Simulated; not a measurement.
# Co2Na4Li2, PBE: a self-consistent calculation at fixed positions

Program: an electronic-structure code (development build), plane waves with its own PAW datasets. The cell is a known structure type with other elements put in, at an estimated volume. It was generated, and needn't be a real material.

## Input

Lengths are in Å, energies in eV and positions fractional. Keys for the starting density, mixing and convergence are left out.

```yaml
crystal:
  lattice:
    - [3.33392569, 0.0, 5.57519588]
    - [-1.66696334, 2.88726653, 0.0]
    - [3.33392569, 0.0, -5.57519588]
  atoms:
    - { symbol: Co, position: [0.0, 0.0, 0.0], spin: 3.0 }
    - { symbol: Co, position: [0.5, 0.0, 0.5], spin: 3.0 }
    - { symbol: Na, position: [0.29165, 0.6667, 0.04165], spin: 0.0 }
    - { symbol: Na, position: [0.79165, 0.6667, 0.54165], spin: 0.0 }
    - { symbol: Na, position: [0.20835, 0.3333, 0.45835], spin: 0.0 }
    - { symbol: Na, position: [0.70835, 0.3333, 0.95835], spin: 0.0 }
    - { symbol: Li, position: [0.25, 0.0, 0.75], spin: 0.0 }
    - { symbol: Li, position: [0.75, 0.0, 0.25], spin: 0.0 }
kpoints:
  mp_grid: { grid: [4, 6, 4], shift: [0.0, 0.0, 0.0] }
magnetization:
  spin_polarized: true
scf:
  occupations: { method: fermi_dirac }
hamiltonian:
  pseudopotentials: { kind: paw }
  xc: pbe
basis:
  ecutwfc: 420
```

## Result

- Free energy: -16595.6416 eV per cell, -2074.4552 eV per atom (its zero depends on the PAW datasets)
- Energy extrapolated to zero smearing: -16595.5386 eV per cell
- Valence electrons: 76
- k-points at the start of the run: 52
- Spin: collinear
- Total spin moment of the cell: about 2.2 μB

Electrons near each atom are the smooth valence density's integral over a sphere (radii in Å: Co 1.39, Na 1.40, Li 1.40). The spheres may overlap, only waves up to 11 Å⁻¹ are summed, and the values aren't ionic charges. The spin moments are the program's own, from other spheres that don't overlap.

| Atom | Electrons | Spin moment, μB |
|---|---|---|
| Co 1 | 16.44 | 1.14 |
| Co 2 | 16.44 | 1.14 |
| Na 3 | 8.86 | -0.01 |
| Na 4 | 8.86 | -0.01 |
| Na 5 | 8.86 | -0.01 |
| Na 6 | 8.86 | -0.01 |
| Li 7 | 2.92 | 0.01 |
| Li 8 | 2.92 | 0.01 |

Long-wave Fourier components of the smooth valence density, as its integral over the cell times exp(-iG·r), in electrons:

| h k l | d, Å | Re | Im |
|---|---|---|---|
| 1 0 -1 | 5.575 | 26.1 | 0.00 |
| 0 1 0 | 2.887 | 15.3 | 0.00 |
| 1 -1 1 | 2.887 | 15.3 | 0.00 |
| 1 0 1 | 2.887 | 15.3 | 0.00 |
| 2 0 -2 | 2.788 | 1.88 | 0.00 |
| 1 1 -1 | 2.564 | 41.0 | 0.00 |
| 1 -1 -1 | 2.564 | -1.50 | 0.00 |
| 0 1 -2 | 2.564 | -1.49 | 0.00 |
| 2 -1 0 | 2.564 | 41.0 | 0.00 |
| 0 0 2 | 2.564 | 41.0 | 0.00 |
| 2 0 0 | 2.564 | -1.50 | 0.00 |
| 2 1 -2 | 2.005 | 32.8 | 0.00 |
| 2 -1 -2 | 2.005 | 32.8 | 0.00 |
| 1 1 -3 | 2.005 | 32.8 | 0.00 |

This state isn't known to be the ground state.
